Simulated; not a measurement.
# PtCoF6, r2SCAN: a self-consistent calculation at fixed positions

Program: an electronic-structure code (development build), plane waves with its own PAW datasets. The cell is disordered. It was generated, and needn't be a real material.

## Input

Lengths are in Å, energies in eV and positions fractional. Keys for the starting density, mixing and convergence are left out.

```yaml
crystal:
  lattice:
    - [4.639257, 0.604779, -0.129456]
    - [0.373766, 4.610778, -0.431404]
    - [0.345185, -0.062149, 4.942576]
  atoms:
    - { symbol: Pt, position: [0.521803, 0.649938, 0.680969] }
    - { symbol: Co, position: [0.964846, 0.795876, 0.194421] }
    - { symbol: F, position: [0.84974, 0.304776, 0.058139] }
    - { symbol: F, position: [0.972292, 0.882833, 0.703003] }
    - { symbol: F, position: [0.186753, 0.309802, 0.328121] }
    - { symbol: F, position: [0.432601, 0.956323, 0.141366] }
    - { symbol: F, position: [0.554878, 0.127347, 0.481368] }
    - { symbol: F, position: [0.024441, 0.288525, 0.689732] }
kpoints:
  mp_grid: { grid: [4, 4, 4], shift: [0.0, 0.5, 0.5] }
magnetization:
  spin_polarized: false
scf:
  occupations: { method: fermi_dirac, width: 0.0212 }
  lower_state_search: "off"
hamiltonian:
  pseudopotentials: { kind: paw }
  xc: r2scan
basis:
  ecutwfc: 500
```

## Result

- Free energy: -22506.3412 eV per cell, -2813.2927 eV per atom (its zero depends on the PAW datasets)
- Energy extrapolated to zero smearing: -22506.3288 eV per cell
- Valence electrons: 77
- k-points at the start of the run: 32
- Spin: not polarised

Electrons near each atom are the smooth valence density's integral over a sphere (radii in Å: Pt 1.40, Co 1.39, F 0.96). The spheres may overlap, only waves up to 11 Å⁻¹ are summed, and the values aren't ionic charges.

| Atom | Electrons |
|---|---|
| Pt 1 | 16.17 |
| Co 2 | 15.44 |
| F 3 | 6.53 |
| F 4 | 6.56 |
| F 5 | 6.50 |
| F 6 | 6.55 |
| F 7 | 6.55 |
| F 8 | 6.46 |

Long-wave Fourier components of the smooth valence density, as the integral over the cell of the density times exp(-iG·r), in electrons:

| h k l | d, Å | Re | Im |
|---|---|---|---|
| 0 0 1 | 4.921 | -4.59 | -2.18 |
| 1 0 0 | 4.566 | 6.93 | 4.11 |
| 0 1 0 | 4.514 | 5.01 | 8.63 |
| 1 1 0 | 3.625 | -1.33 | -1.71 |
| 0 1 -1 | 3.526 | 3.72 | 13.0 |
| 1 0 1 | 3.457 | 6.28 | -6.86 |
| 1 0 -1 | 3.248 | 12.8 | 13.8 |
| 0 1 1 | 3.157 | 0.90 | -5.12 |
| 1 1 -1 | 2.975 | -13.8 | -14.5 |
| 1 -1 0 | 2.912 | 5.85 | 1.40 |
| 1 1 1 | 2.866 | 19.2 | 9.33 |
| 1 -1 1 | 2.637 | -21.7 | 1.22 |
| 0 0 2 | 2.460 | -16.9 | -22.6 |
| 1 -1 -1 | 2.392 | 7.74 | -12.1 |

This state isn't known to be the ground state. Spin polarisation was switched off, and a magnetic state may lie much lower.
